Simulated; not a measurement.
# KBaIn4Tl2, PBE: a self-consistent calculation at fixed positions

Program: an electronic-structure code (development build), plane waves with its own PAW datasets. The cell is a crystal's, with a point defect. It was generated, and needn't be a real material.

## Input

Lengths are in Å, energies in eV and positions fractional. Keys for the starting density, mixing and convergence are left out.

```yaml
crystal:
  lattice:
    - [4.697441, -0.06555, 0.03778]
    - [2.433841, -6.256262, 0.093765]
    - [-0.06869, 0.104837, -8.431645]
  atoms:
    - { symbol: K, position: [0.020032, 0.885554, 0.750502] }
    - { symbol: Ba, position: [0.908769, 0.107183, 0.24544] }
    - { symbol: In, position: [0.327261, 0.358088, 0.9502] }
    - { symbol: In, position: [0.660531, 0.665065, 0.432838] }
    - { symbol: In, position: [0.692072, 0.660589, 0.067139] }
    - { symbol: In, position: [0.307292, 0.354825, 0.587015] }
    - { symbol: Tl, position: [0.797361, 0.439759, 0.761296] }
    - { symbol: Tl, position: [0.17165, 0.568308, 0.244919] }
kpoints:
  mp_grid: { grid: [4, 3, 2], shift: [0.5, 0.0, 0.5] }
magnetization:
  spin_polarized: false
scf:
  occupations: { method: cold, width: 0.0529 }
  lower_state_search: "off"
hamiltonian:
  pseudopotentials: { kind: paw }
  xc: pbe
basis:
  ecutwfc: 420
```

## Result

- Free energy: -52766.1251 eV per cell, -6595.7656 eV per atom (its zero depends on the PAW datasets)
- Energy extrapolated to zero smearing: -52766.1251 eV per cell
- Valence electrons: 97
- k-points at the start of the run: 12
- Spin: not polarised

Electrons near each atom are the smooth valence density's integral over a sphere (radii in Å: K 1.40, Ba 1.40, In 1.40, Tl 1.40). The spheres may overlap, only waves up to 11 Å⁻¹ are summed, and the values aren't ionic charges.

| Atom | Electrons |
|---|---|
| K 1 | 7.85 |
| Ba 2 | 7.36 |
| In 3 | 11.54 |
| In 4 | 11.48 |
| In 5 | 11.58 |
| In 6 | 11.49 |
| Tl 7 | 11.50 |
| Tl 8 | 11.57 |

Long-wave Fourier components of the smooth valence density, as its integral over the cell times exp(-iG·r), in electrons:

| h k l | d, Å | Re | Im |
|---|---|---|---|
| 0 0 1 | 8.429 | 2.65 | -0.25 |
| 0 1 0 | 6.220 | -34.3 | 2.41 |
| 0 1 -1 | 5.064 | -15.3 | -0.19 |
| 0 1 1 | 4.948 | 11.6 | -1.85 |
| 1 1 0 | 4.433 | -8.32 | 3.91 |
| 1 0 0 | 4.354 | 1.53 | 2.56 |
| 0 0 2 | 4.215 | -5.29 | -2.47 |
| 1 1 -1 | 3.962 | -0.98 | 0.08 |
| 1 1 1 | 3.886 | 0.22 | 3.49 |
| 1 0 -1 | 3.878 | -0.40 | 0.13 |
| 1 0 1 | 3.859 | 1.60 | 1.45 |
| 0 1 -2 | 3.529 | -3.85 | -1.13 |
| 0 1 2 | 3.451 | -7.23 | 0.60 |
| 1 2 0 | 3.151 | 29.2 | -0.93 |

This state isn't known to be the ground state.
